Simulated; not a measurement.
# F2S2Er2, PBE +U: a self-consistent calculation at fixed positions

Program: an electronic-structure code (development build), plane waves with its own PAW datasets. The cell matches entry 1532174 of the Crystallography Open Database, at 0.985 times its volume per atom.

## Input

Lengths are in Å, energies in eV and positions fractional. Keys for the starting density, mixing and convergence are left out.

```yaml
crystal:
  lattice:
    - [3.72717354, 0.0, 0.0]
    - [0.0, 3.72717354, 0.0]
    - [0.0, 0.0, 6.77897658]
  atoms:
    - { symbol: F, position: [0.75, 0.25, 0.0] }
    - { symbol: F, position: [0.25, 0.75, 0.0] }
    - { symbol: S, position: [0.25, 0.25, 0.6449] }
    - { symbol: S, position: [0.75, 0.75, 0.3551] }
    - { symbol: Er, position: [0.25, 0.25, 0.22864], spin: 3.0 }
    - { symbol: Er, position: [0.75, 0.75, 0.77136], spin: -3.0 }
kpoints:
  mp_grid: { grid: [5, 5, 3], shift: [0.0, 0.0, 0.0] }
magnetization:
  spin_polarized: true
scf:
  occupations: { method: gaussian, width: 0.139 }
hamiltonian:
  pseudopotentials: { kind: paw }
  xc: pbe
  hubbard:
    projectors: all-electron-ortho-atomic
    sites: [{ species: Er, l: f, u_eff: 4.12 }]
basis:
  ecutwfc: 420
```

## Result

- Free energy: -27605.8843 eV per cell, -4600.9807 eV per atom (its zero depends on the PAW datasets)
- Energy extrapolated to zero smearing: -27605.8843 eV per cell
- Valence electrons: 70
- k-points at the start of the run: 38 (the crystal's symmetry wasn't imposed)
- Spin: collinear
- Total spin moment of the cell: about 0.0 μB

Electrons near each atom are the smooth valence density's integral over a sphere (radii in Å: F 0.96, S 1.32, Er 1.40). The spheres may overlap, only waves up to 11 Å⁻¹ are summed, and the values aren't ionic charges. The spin moments are the program's own, from other spheres that don't overlap.

| Atom | Electrons | Spin moment, μB |
|---|---|---|
| F 1 | 6.74 | 0.00 |
| F 2 | 6.74 | 0.00 |
| S 3 | 5.48 | 0.00 |
| S 4 | 5.48 | 0.00 |
| Er 5 | 19.78 | 2.95 |
| Er 6 | 19.78 | -2.95 |

Long-wave Fourier components of the smooth valence density, as its integral over the cell times exp(-iG·r), in electrons:

| h k l | d, Å | Re | Im |
|---|---|---|---|
| 0 0 1 | 6.779 | 12.2 | 0.00 |
| 0 0 2 | 3.389 | -19.9 | 0.00 |
| 0 1 1 | 3.266 | -25.0 | -0.01 |
| 0 1 -1 | 3.266 | 25.1 | 0.01 |
| 1 0 1 | 3.266 | -25.0 | 0.00 |
| 1 0 -1 | 3.266 | 25.0 | 0.00 |
| 1 1 0 | 2.635 | -20.2 | -0.02 |
| 1 -1 0 | 2.635 | 20.2 | -0.02 |
| 0 1 2 | 2.508 | -10.2 | 0.00 |
| 0 1 -2 | 2.508 | 10.2 | 0.00 |
| 1 0 2 | 2.508 | -10.2 | 0.00 |
| 1 0 -2 | 2.508 | 10.2 | 0.00 |
| 1 1 1 | 2.456 | 8.48 | 0.00 |
| 1 1 -1 | 2.456 | 8.49 | 0.00 |

This state isn't known to be the ground state. An open f shell has many self-consistent states, and a run often ends in a higher one.
